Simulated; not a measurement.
# Sr2CrO3, PBE +U with spin-orbit coupling: a self-consistent calculation at fixed positions

Program: an electronic-structure code (development build), plane waves with its own PAW datasets. The cell is a known structure type with other elements put in, at an estimated volume. It was generated, and needn't be a real material.

## Input

Lengths are in Å, energies in eV and positions fractional. Keys for the starting density, mixing and convergence are left out.

```yaml
crystal:
  lattice:
    - [0.0, 0.0, 3.444697]
    - [0.0, -3.994327, 0.0]
    - [6.468188, 1.997163, -1.722349]
  atoms:
    - { symbol: Sr, position: [0.65, 0.15, 0.3] }
    - { symbol: Sr, position: [0.35, 0.85, 0.7] }
    - { symbol: Cr, position: [0.0, 0.5, 0.0], spin: 3, spin_axis: [0.92599, 0.28591, -0.24657] }
    - { symbol: O, position: [0.84, 0.34, 0.68] }
    - { symbol: O, position: [0.16, 0.66, 0.32] }
    - { symbol: O, position: [0.0, 0.0, 0.0] }
kpoints:
  mp_grid: { grid: [5, 5, 3], shift: [0.5, 0.0, 0.0] }
magnetization:
  noncollinear: true
  spin_orbit: true
scf:
  occupations: { method: fermi_dirac, width: 0.0557 }
hamiltonian:
  pseudopotentials: { kind: paw_fr }
  xc: pbe
  hubbard:
    projectors: all-electron-ortho-atomic
    sites: [{ species: Cr, l: d, u_eff: 5.27 }]
basis:
  ecutwfc: 420
```

## Result

- Free energy: -12174.1888 eV per cell, -2029.0315 eV per atom (its zero depends on the PAW datasets)
- Energy extrapolated to zero smearing: -12174.1888 eV per cell
- Valence electrons: 52
- k-points at the start of the run: 38
- Spin: spinor wavefunctions
- Total spin moment of the cell: about (0.0, 0.0, -4.0) μB

Electrons near each atom are the smooth valence density's integral over a sphere (radii in Å: Sr 1.40, Cr 1.40, O 0.95). The spheres may overlap, only waves up to 11 Å⁻¹ are summed, and the values aren't ionic charges. The spin moments are the program's own, under a smooth weight round each atom that overlaps its neighbours', so an atom can show some of a neighbour's spin and they needn't add up to the total.

| Atom | Electrons | Spin moment (x, y, z), μB |
|---|---|---|
| Sr 1 | 8.16 | 0.00, 0.00, -0.02 |
| Sr 2 | 8.16 | 0.00, 0.00, -0.02 |
| Cr 3 | 13.54 | -0.01, -0.01, -3.27 |
| O 4 | 5.66 | 0.00, 0.00, -0.10 |
| O 5 | 5.66 | 0.00, 0.00, -0.10 |
| O 6 | 5.74 | 0.00, 0.00, -0.29 |

Eigenvalues of the Hubbard occupation matrices (spin and orbital together):

- Cr 3 3d: 0.03 0.05 0.05 0.07 0.19 0.28 0.92 0.99 0.99 0.99

Long-wave Fourier components of the smooth valence density, as its integral over the cell times exp(-iG·r), in electrons:

| h k l | d, Å | Re | Im |
|---|---|---|---|
| 0 0 1 | 6.468 | 8.32 | 0.00 |
| 0 1 0 | 3.817 | -3.96 | 0.00 |
| 0 1 -1 | 3.817 | -3.96 | 0.00 |
| 1 0 -1 | 3.329 | 13.9 | 0.00 |
| 1 0 0 | 3.329 | 13.9 | 0.00 |
| 0 0 2 | 3.234 | 0.08 | 0.00 |
| 0 1 1 | 2.930 | -4.35 | 0.00 |
| 0 1 -2 | 2.930 | -4.35 | 0.00 |
| 1 0 -2 | 2.691 | 12.3 | 0.00 |
| 1 0 1 | 2.691 | 12.3 | 0.00 |
| 1 1 -1 | 2.609 | -20.4 | 0.00 |
| 1 -1 0 | 2.609 | -20.4 | 0.00 |
| 1 -1 -1 | 2.419 | 1.21 | 0.00 |
| 1 1 -2 | 2.419 | 1.21 | 0.00 |

This state isn't known to be the ground state.
